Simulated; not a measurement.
# Ti6C4Si2, r2SCAN: a self-consistent calculation at fixed positions

Program: an electronic-structure code (development build), plane waves with its own PAW datasets. The cell is disordered. It was generated, and needn't be a real material.

## Input

Lengths are in Å, energies in eV and positions fractional. Keys for the starting density, mixing and convergence are left out.

```yaml
crystal:
  lattice:
    - [5.532394, 0.465845, 0.16998]
    - [0.0292, 5.543276, 0.299069]
    - [-0.076585, 0.753987, 5.412298]
  atoms:
    - { symbol: Ti, position: [0.989118, 0.611835, 0.304679] }
    - { symbol: Ti, position: [0.607203, 0.81314, 0.544482] }
    - { symbol: C, position: [0.685443, 0.23435, 0.237708] }
    - { symbol: C, position: [0.388181, 0.285892, 0.123592] }
    - { symbol: C, position: [0.17035, 0.160998, 0.980862] }
    - { symbol: C, position: [0.751052, 0.952459, 0.138406] }
    - { symbol: Ti, position: [0.125108, 0.793794, 0.838082] }
    - { symbol: Ti, position: [0.235454, 0.187042, 0.504833] }
    - { symbol: Ti, position: [0.880717, 0.395013, 0.77589] }
    - { symbol: Ti, position: [0.571793, 0.630192, 0.048634] }
    - { symbol: Si, position: [0.51678, 0.080116, 0.853868] }
    - { symbol: Si, position: [0.297237, 0.89915, 0.226489] }
kpoints:
  mp_grid: { grid: [3, 4, 4], shift: [0.0, 0.5, 0.5] }
magnetization:
  spin_polarized: false
scf:
  occupations: { method: fermi_dirac, width: 0.016 }
  lower_state_search: "off"
hamiltonian:
  pseudopotentials: { kind: paw }
  xc: r2scan
basis:
  ecutwfc: 500
```

## Result

- Free energy: -17301.1360 eV per cell, -1441.7613 eV per atom (its zero depends on the PAW datasets)
- Energy extrapolated to zero smearing: -17301.1310 eV per cell
- Valence electrons: 96
- k-points at the start of the run: 24
- Spin: not polarised

Electrons near each atom are the smooth valence density's integral over a sphere (radii in Å: Ti 1.40, C 1.06, Si 1.40). The spheres may overlap, only waves up to 11 Å⁻¹ are summed, and the values aren't ionic charges.

| Atom | Electrons |
|---|---|
| Ti 1 | 11.08 |
| Ti 2 | 11.08 |
| C 3 | 3.56 |
| C 4 | 3.90 |
| C 5 | 3.92 |
| C 6 | 3.73 |
| Ti 7 | 10.93 |
| Ti 8 | 11.17 |
| Ti 9 | 11.00 |
| Ti 10 | 11.38 |
| Si 11 | 4.11 |
| Si 12 | 4.36 |

Long-wave Fourier components of the smooth valence density, as the integral over the cell of the density times exp(-iG·r), in electrons:

| h k l | d, Å | Re | Im |
|---|---|---|---|
| 1 0 0 | 5.531 | 2.75 | 0.05 |
| 0 1 0 | 5.428 | -2.86 | 9.35 |
| 0 0 1 | 5.364 | 3.57 | 0.71 |
| 0 1 1 | 4.238 | -4.42 | 6.16 |
| 1 1 0 | 4.055 | -16.0 | -12.7 |
| 1 0 1 | 3.872 | -0.12 | 8.31 |
| 1 0 -1 | 3.830 | -3.59 | -3.01 |
| 1 -1 0 | 3.716 | -0.07 | -7.14 |
| 0 1 -1 | 3.499 | -6.85 | 1.32 |
| 1 1 1 | 3.495 | 30.0 | 5.89 |
| 1 -1 -1 | 3.246 | -0.25 | 2.22 |
| 1 1 -1 | 3.025 | 7.14 | -4.52 |
| 1 -1 1 | 2.894 | -0.33 | -9.28 |
| 2 0 0 | 2.766 | 2.06 | -13.0 |

This state isn't known to be the ground state.
